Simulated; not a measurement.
# K4O4H4, a composed functional: a self-consistent calculation at fixed positions

Program: an electronic-structure code (development build), plane waves with its own PAW datasets. The cell is a crystal's, with a point defect. It was generated, and needn't be a real material.

## Input

Lengths are in Å, energies in eV and positions fractional. Keys for the starting density, mixing and convergence are left out.

```yaml
crystal:
  lattice:
    - [5.919517, 0.004117, -0.011113]
    - [0.002749, 3.944572, 0.006644]
    - [-2.707766, 0.010328, 7.261138]
  atoms:
    - { symbol: K, position: [0.757253, 0.290413, 0.065984] }
    - { symbol: K, position: [0.738957, 0.755749, 0.443629] }
    - { symbol: K, position: [0.242203, 0.736981, 0.933831] }
    - { symbol: K, position: [0.24761, 0.242039, 0.556669] }
    - { symbol: O, position: [0.312951, 0.132095, 0.242108] }
    - { symbol: H, position: [0.201835, 0.643803, 0.265912] }
    - { symbol: H, position: [0.702617, 0.856798, 0.759319] }
    - { symbol: H, position: [0.808948, 0.339176, 0.73596] }
    - { symbol: O, position: [0.445521, 0.253039, 0.209845] }
    - { symbol: H, position: [0.059541, 0.75851, 0.302727] }
    - { symbol: O, position: [0.561489, 0.732589, 0.78629] }
    - { symbol: O, position: [0.948576, 0.248951, 0.719376] }
kpoints:
  mp_grid: { grid: [3, 5, 3], shift: [0.5, 0.0, 0.5] }
magnetization:
  spin_polarized: false
scf:
  occupations: { method: fermi_dirac }
  lower_state_search: "off"
hamiltonian:
  pseudopotentials: { kind: paw }
  xc:
    exchange: { pbe: { weight: 1.0, kappa: 0.453, mu: 0.2285 } }
    correlation: pbe
basis:
  ecutwfc: 420
```

## Result

- Free energy: -8457.1041 eV per cell, -704.7587 eV per atom (its zero depends on the PAW datasets)
- Energy extrapolated to zero smearing: -8457.0816 eV per cell
- Valence electrons: 64
- k-points at the start of the run: 23
- Spin: not polarised

Electrons near each atom are the smooth valence density's integral over a sphere (radii in Å: K 1.40, O 0.95, H 0.66). The spheres may overlap, only waves up to 11 Å⁻¹ are summed, and the values aren't ionic charges.

| Atom | Electrons |
|---|---|
| K 1 | 7.90 |
| K 2 | 7.90 |
| K 3 | 7.91 |
| K 4 | 7.90 |
| O 5 | 6.86 |
| H 6 | 0.57 |
| H 7 | 0.88 |
| H 8 | 1.12 |
| O 9 | 6.89 |
| H 10 | 0.62 |
| O 11 | 5.70 |
| O 12 | 5.80 |

Long-wave Fourier components of the smooth valence density, as its integral over the cell times exp(-iG·r), in electrons:

| h k l | d, Å | Re | Im |
|---|---|---|---|
| 0 0 1 | 7.256 | 1.14 | 0.09 |
| 1 0 0 | 5.543 | -5.69 | -2.71 |
| 1 0 -1 | 5.417 | -0.51 | -6.82 |
| 0 1 0 | 3.945 | 0.90 | -7.21 |
| 1 0 1 | 3.807 | -5.57 | 5.47 |
| 1 0 -2 | 3.686 | 4.92 | 3.78 |
| 0 0 2 | 3.628 | -4.13 | -1.86 |
| 0 1 1 | 3.470 | -9.36 | -2.17 |
| 0 1 -1 | 3.461 | 5.13 | 3.37 |
| 1 1 0 | 3.217 | -5.06 | -6.93 |
| 1 -1 0 | 3.210 | 3.24 | -0.32 |
| 1 -1 -1 | 3.189 | -0.28 | -0.08 |
| 1 1 -1 | 3.188 | 6.19 | -4.55 |
| 2 0 -1 | 2.958 | -4.31 | -5.39 |

This state isn't known to be the ground state.
